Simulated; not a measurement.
# B2EuRh3, PBE: a self-consistent calculation at fixed positions

Program: an electronic-structure code (development build), plane waves with its own PAW datasets. The cell is disordered. It was generated, and needn't be a real material.

## Input

Lengths are in Å, energies in eV and positions fractional. Keys for the starting density, mixing and convergence are left out.

```yaml
crystal:
  lattice:
    - [4.603853, 0.702409, -0.334092]
    - [0.485367, 4.532168, 0.034898]
    - [-0.204647, 0.428008, 4.315341]
  atoms:
    - { symbol: B, position: [0.098538, 0.82188, 0.735288] }
    - { symbol: B, position: [0.638572, 0.208415, 0.785085] }
    - { symbol: Eu, position: [0.135947, 0.289183, 0.969345] }
    - { symbol: Rh, position: [0.746931, 0.955096, 0.340868] }
    - { symbol: Rh, position: [0.324438, 0.704254, 0.334916] }
    - { symbol: Rh, position: [0.581571, 0.748671, 0.857685] }
kpoints:
  mp_grid: { grid: [4, 4, 4], shift: [0.5, 0.0, 0.5] }
magnetization:
  spin_polarized: false
scf:
  occupations: { method: fermi_dirac }
  lower_state_search: "off"
hamiltonian:
  pseudopotentials: { kind: paw }
  xc: pbe
basis:
  ecutwfc: 420
```

## Result

- Free energy: -28279.3309 eV per cell, -4713.2218 eV per atom (its zero depends on the PAW datasets)
- Energy extrapolated to zero smearing: -28278.9421 eV per cell
- Valence electrons: 74
- k-points at the start of the run: 32
- Spin: not polarised

Electrons near each atom are the smooth valence density's integral over a sphere (radii in Å: B 1.15, Eu 1.40, Rh 1.40). The spheres may overlap, only waves up to 11 Å⁻¹ are summed, and the values aren't ionic charges.

| Atom | Electrons |
|---|---|
| B 1 | 2.84 |
| B 2 | 2.64 |
| Eu 3 | 15.05 |
| Rh 4 | 16.44 |
| Rh 5 | 16.49 |
| Rh 6 | 16.66 |

Long-wave Fourier components of the smooth valence density, as its integral over the cell times exp(-iG·r), in electrons:

| h k l | d, Å | Re | Im |
|---|---|---|---|
| 1 0 0 | 4.476 | -9.58 | -1.07 |
| 0 1 0 | 4.370 | 7.39 | 17.9 |
| 0 0 1 | 4.281 | 6.82 | -5.98 |
| 1 1 0 | 3.652 | -4.94 | -4.07 |
| 1 0 -1 | 3.323 | 5.15 | -3.35 |
| 0 1 1 | 3.282 | -1.55 | -16.5 |
| 1 0 1 | 2.906 | 0.51 | -5.84 |
| 0 1 -1 | 2.875 | -10.8 | -3.89 |
| 1 1 1 | 2.780 | -1.56 | -23.1 |
| 1 -1 0 | 2.778 | 4.02 | 30.6 |
| 1 1 -1 | 2.777 | -26.7 | -3.89 |
| 1 -1 -1 | 2.530 | 2.65 | -3.52 |
| 2 1 0 | 2.251 | -11.9 | -2.18 |
| 2 0 0 | 2.238 | -9.31 | -8.72 |

This state isn't known to be the ground state.
